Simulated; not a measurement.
# Zn2AuCu, a composed functional: a self-consistent calculation at fixed positions

Program: an electronic-structure code (development build), plane waves with its own PAW datasets. The cell matches entry 1510117 of the Crystallography Open Database, at 0.986 times its volume per atom.

## Input

Lengths are in Å, energies in eV and positions fractional. Keys for the starting density, mixing and convergence are left out.

```yaml
crystal:
  lattice:
    - [0.0, 3.04062, 3.04062]
    - [3.04062, 0.0, 3.04062]
    - [3.04062, 3.04062, 0.0]
  atoms:
    - { symbol: Zn, position: [0.25, 0.25, 0.25] }
    - { symbol: Zn, position: [0.75, 0.75, 0.75] }
    - { symbol: Au, position: [0.0, 0.0, 0.0] }
    - { symbol: Cu, position: [0.5, 0.5, 0.5] }
kpoints:
  mp_grid: { grid: [5, 5, 5], shift: [0.0, 0.0, 0.0] }
magnetization:
  spin_polarized: false
scf:
  occupations: { method: fermi_dirac }
  lower_state_search: "off"
hamiltonian:
  pseudopotentials: { kind: paw }
  xc:
    exchange: { pbe: { weight: 1.0, kappa: 0.484, mu: 0.2228 } }
    correlation: lda
basis:
  ecutwfc: 420
```

## Result

- Free energy: -26576.1770 eV per cell, -6644.0442 eV per atom (its zero depends on the PAW datasets)
- Energy extrapolated to zero smearing: -26576.1572 eV per cell
- Valence electrons: 62
- k-points at the start of the run: 10
- Spin: not polarised

Electrons near each atom are the smooth valence density's integral over a sphere (radii in Å: Zn 1.40, Au 1.40, Cu 1.40). The spheres may overlap, only waves up to 11 Å⁻¹ are summed, and the values aren't ionic charges.

| Atom | Electrons |
|---|---|
| Zn 1 | 11.50 |
| Zn 2 | 11.50 |
| Au 3 | 18.14 |
| Cu 4 | 18.61 |

Long-wave Fourier components of the smooth valence density, as its integral over the cell times exp(-iG·r), in electrons:

| h k l | d, Å | Re | Im |
|---|---|---|---|
| 1 1 1 | 3.511 | -2.30 | 0.00 |
| 0 0 1 | 3.511 | -2.30 | 0.00 |
| 0 1 0 | 3.511 | -2.30 | 0.00 |
| 1 0 0 | 3.511 | -2.30 | 0.00 |
| 0 1 1 | 3.041 | 9.53 | 0.00 |
| 1 0 1 | 3.041 | 9.53 | 0.00 |
| 1 1 0 | 3.041 | 9.53 | 0.00 |
| 1 1 2 | 2.150 | 33.5 | 0.00 |
| 1 2 1 | 2.150 | 33.5 | 0.00 |
| 1 -1 0 | 2.150 | 33.5 | 0.00 |
| 2 1 1 | 2.150 | 33.5 | 0.00 |
| 0 1 -1 | 2.150 | 33.5 | 0.00 |
| 1 0 -1 | 2.150 | 33.5 | 0.00 |
| 0 1 2 | 1.834 | -4.61 | 0.00 |

This state isn't known to be the ground state.
